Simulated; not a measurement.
# BiK2NaPd6, PBE: a self-consistent calculation at fixed positions

Program: an electronic-structure code (development build), plane waves with its own PAW datasets. The cell is a known structure type with other elements put in, at an estimated volume. It was generated, and needn't be a real material.

## Input

Lengths are in Å, energies in eV and positions fractional. Keys for the starting density, mixing and convergence are left out.

```yaml
crystal:
  lattice:
    - [0.0, 4.558846, 4.558846]
    - [4.558846, 0.0, 4.558846]
    - [4.558846, 4.558846, 0.0]
  atoms:
    - { symbol: Bi, position: [0.0, 0.0, 0.0] }
    - { symbol: K, position: [0.25, 0.25, 0.25] }
    - { symbol: K, position: [0.75, 0.75, 0.75] }
    - { symbol: Na, position: [0.5, 0.5, 0.5] }
    - { symbol: Pd, position: [0.76, 0.24, 0.24] }
    - { symbol: Pd, position: [0.24, 0.76, 0.24] }
    - { symbol: Pd, position: [0.24, 0.76, 0.76] }
    - { symbol: Pd, position: [0.76, 0.24, 0.76] }
    - { symbol: Pd, position: [0.24, 0.24, 0.76] }
    - { symbol: Pd, position: [0.76, 0.76, 0.24] }
kpoints:
  mp_grid: { grid: [4, 4, 4], shift: [0.0, 0.0, 0.0] }
magnetization:
  spin_polarized: false
scf:
  occupations: { method: fermi_dirac }
  lower_state_search: "off"
hamiltonian:
  pseudopotentials: { kind: paw }
  xc: pbe
basis:
  ecutwfc: 420
```

## Result

- Free energy: -58782.6815 eV per cell, -5878.2682 eV per atom (its zero depends on the PAW datasets)
- Energy extrapolated to zero smearing: -58782.5969 eV per cell
- Valence electrons: 150
- k-points at the start of the run: 8
- Spin: not polarised

Electrons near each atom are the smooth valence density's integral over a sphere (radii in Å: Bi 1.40, K 1.40, Na 1.40, Pd 1.40). The spheres may overlap, only waves up to 11 Å⁻¹ are summed, and the values aren't ionic charges.

| Atom | Electrons |
|---|---|
| Bi 1 | 14.99 |
| K 2 | 7.95 |
| K 3 | 7.95 |
| Na 4 | 9.37 |
| Pd 5 | 17.61 |
| Pd 6 | 17.61 |
| Pd 7 | 17.61 |
| Pd 8 | 17.61 |
| Pd 9 | 17.61 |
| Pd 10 | 17.61 |

Long-wave Fourier components of the smooth valence density, as its integral over the cell times exp(-iG·r), in electrons:

| h k l | d, Å | Re | Im |
|---|---|---|---|
| 0 0 1 | 5.264 | 9.80 | 0.00 |
| 0 1 0 | 5.264 | 9.80 | 0.00 |
| 1 0 0 | 5.264 | 9.80 | 0.00 |
| 1 1 1 | 5.264 | 9.80 | 0.00 |
| 0 1 1 | 4.559 | 34.9 | 0.00 |
| 1 0 1 | 4.559 | 34.9 | 0.00 |
| 1 1 0 | 4.559 | 34.9 | 0.00 |
| 1 2 1 | 3.224 | 1.73 | 0.00 |
| 2 1 1 | 3.224 | 1.73 | 0.00 |
| 0 1 -1 | 3.224 | 1.73 | 0.00 |
| 1 0 -1 | 3.224 | 1.73 | 0.00 |
| 1 1 2 | 3.224 | 1.73 | 0.00 |
| 1 -1 0 | 3.224 | 1.73 | 0.00 |
| 0 1 2 | 2.749 | -0.63 | 0.00 |

This state isn't known to be the ground state.
